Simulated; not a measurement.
# Ru2As2O7, PBE: a self-consistent calculation at fixed positions

Program: an electronic-structure code (development build), plane waves with its own PAW datasets. The cell is a known structure type with other elements put in, at an estimated volume. It was generated, and needn't be a real material.

## Input

Lengths are in Å, energies in eV and positions fractional. Keys for the starting density, mixing and convergence are left out.

```yaml
crystal:
  lattice:
    - [-4.723082, 0.0, 0.0]
    - [-0.755516, -4.450596, 3.382756]
    - [-0.755516, 4.450596, 3.382756]
  atoms:
    - { symbol: Ru, position: [0.5, 0.3074, 0.6926] }
    - { symbol: Ru, position: [0.5, 0.6926, 0.3074] }
    - { symbol: As, position: [0.088, 0.213, 0.213] }
    - { symbol: As, position: [0.912, 0.787, 0.787] }
    - { symbol: O, position: [0.786, 0.369, 0.369] }
    - { symbol: O, position: [0.214, 0.631, 0.631] }
    - { symbol: O, position: [0.272, 0.077, 0.373] }
    - { symbol: O, position: [0.728, 0.627, 0.923] }
    - { symbol: O, position: [0.728, 0.923, 0.627] }
    - { symbol: O, position: [0.272, 0.373, 0.077] }
    - { symbol: O, position: [0.0, 0.0, 0.0] }
kpoints:
  mp_grid: { grid: [4, 4, 4], shift: [0.5, 0.0, 0.0] }
magnetization:
  spin_polarized: false
scf:
  occupations: { method: fermi_dirac }
  lower_state_search: "off"
hamiltonian:
  pseudopotentials: { kind: paw }
  xc: pbe
basis:
  ecutwfc: 420
```

## Result

- Free energy: -25427.9139 eV per cell, -2311.6285 eV per atom (its zero depends on the PAW datasets)
- Energy extrapolated to zero smearing: -25427.8266 eV per cell
- Valence electrons: 104
- k-points at the start of the run: 20
- Spin: not polarised

Electrons near each atom are the smooth valence density's integral over a sphere (radii in Å: Ru 1.40, As 1.40, O 0.95). The spheres may overlap, only waves up to 11 Å⁻¹ are summed, and the values aren't ionic charges.

| Atom | Electrons |
|---|---|
| Ru 1 | 14.67 |
| Ru 2 | 14.67 |
| As 3 | 18.27 |
| As 4 | 18.27 |
| O 5 | 5.89 |
| O 6 | 5.89 |
| O 7 | 5.87 |
| O 8 | 5.87 |
| O 9 | 5.87 |
| O 10 | 5.87 |
| O 11 | 6.13 |

Long-wave Fourier components of the smooth valence density, as its integral over the cell times exp(-iG·r), in electrons:

| h k l | d, Å | Re | Im |
|---|---|---|---|
| 0 0 1 | 5.386 | -3.55 | 0.00 |
| 0 1 0 | 5.386 | -3.55 | 0.00 |
| 1 0 0 | 4.609 | 0.12 | 0.00 |
| 0 1 -1 | 4.451 | 14.9 | 0.00 |
| 1 0 1 | 3.848 | -0.33 | 0.00 |
| 1 1 0 | 3.848 | -0.33 | 0.00 |
| 0 1 1 | 3.383 | -11.7 | 0.00 |
| 1 0 -1 | 3.236 | 28.9 | 0.00 |
| 1 -1 0 | 3.236 | 28.9 | 0.00 |
| 1 1 -1 | 3.202 | 39.8 | 0.00 |
| 1 -1 1 | 3.202 | 39.8 | 0.00 |
| 1 1 1 | 3.064 | -46.8 | 0.00 |
| 0 1 -2 | 2.717 | 15.8 | 0.00 |
| 0 2 -1 | 2.717 | 15.8 | 0.00 |

This state isn't known to be the ground state.
